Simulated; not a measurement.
# NaBa2ReO6, r2SCAN: a self-consistent calculation at fixed positions

Program: an electronic-structure code (development build), plane waves with its own PAW datasets. The cell is strained, with displaced atoms. It was generated, and needn't be a real material.

## Input

Lengths are in Å, energies in eV and positions fractional. Keys for the starting density, mixing and convergence are left out.

```yaml
crystal:
  lattice:
    - [-0.013246, 4.445151, 4.373435]
    - [4.317851, 0.014796, 4.345393]
    - [4.156994, 4.256252, 0.175652]
  atoms:
    - { symbol: Na, position: [0.522005, 0.487243, 0.493742] }
    - { symbol: Ba, position: [0.244764, 0.253748, 0.208504] }
    - { symbol: Ba, position: [0.751731, 0.744691, 0.750449] }
    - { symbol: Re, position: [0.021668, 0.978913, 0.014257] }
    - { symbol: O, position: [0.746454, 0.201149, 0.239099] }
    - { symbol: O, position: [0.187978, 0.806748, 0.225206] }
    - { symbol: O, position: [0.208758, 0.777271, 0.787317] }
    - { symbol: O, position: [0.766409, 0.200528, 0.820912] }
    - { symbol: O, position: [0.240496, 0.204328, 0.768468] }
    - { symbol: O, position: [0.778647, 0.786947, 0.205456] }
kpoints:
  mp_grid: { grid: [4, 4, 4], shift: [0.5, 0.0, 0.5] }
magnetization:
  spin_polarized: false
scf:
  occupations: { method: fermi_dirac, width: 0.0443 }
  lower_state_search: "off"
hamiltonian:
  pseudopotentials: { kind: paw }
  xc: r2scan
basis:
  ecutwfc: 500
```

## Result

- Free energy: -27717.3612 eV per cell, -2771.7361 eV per atom (its zero depends on the PAW datasets)
- Energy extrapolated to zero smearing: -27717.3612 eV per cell
- Valence electrons: 80
- k-points at the start of the run: 32
- Spin: not polarised

Electrons near each atom are the smooth valence density's integral over a sphere (radii in Å: Na 1.40, Ba 1.40, Re 1.40, O 0.95). The spheres may overlap, only waves up to 11 Å⁻¹ are summed, and the values aren't ionic charges.

| Atom | Electrons |
|---|---|
| Na 1 | 8.37 |
| Ba 2 | 7.32 |
| Ba 3 | 7.30 |
| Re 4 | 15.59 |
| O 5 | 5.71 |
| O 6 | 5.99 |
| O 7 | 5.77 |
| O 8 | 5.70 |
| O 9 | 5.72 |
| O 10 | 5.75 |

Long-wave Fourier components of the smooth valence density, as the integral over the cell of the density times exp(-iG·r), in electrons:

| h k l | d, Å | Re | Im |
|---|---|---|---|
| 1 0 0 | 5.032 | 9.14 | 0.29 |
| 1 1 1 | 5.014 | 9.28 | -0.55 |
| 0 1 0 | 4.993 | 12.2 | 0.81 |
| 0 0 1 | 4.747 | 11.9 | -1.40 |
| 1 0 1 | 4.337 | 19.1 | -3.79 |
| 1 1 0 | 4.266 | 17.9 | 3.16 |
| 0 1 1 | 4.239 | 18.2 | -0.59 |
| 2 1 1 | 3.118 | 13.5 | -0.26 |
| 1 -1 0 | 3.097 | 14.5 | -6.33 |
| 1 2 1 | 3.063 | 14.6 | -0.86 |
| 0 1 -1 | 2.970 | 14.4 | 2.09 |
| 1 1 2 | 2.970 | 13.5 | 2.65 |
| 1 0 -1 | 2.954 | 12.5 | -0.48 |
| 2 0 1 | 2.664 | -5.46 | -1.94 |

This state isn't known to be the ground state.
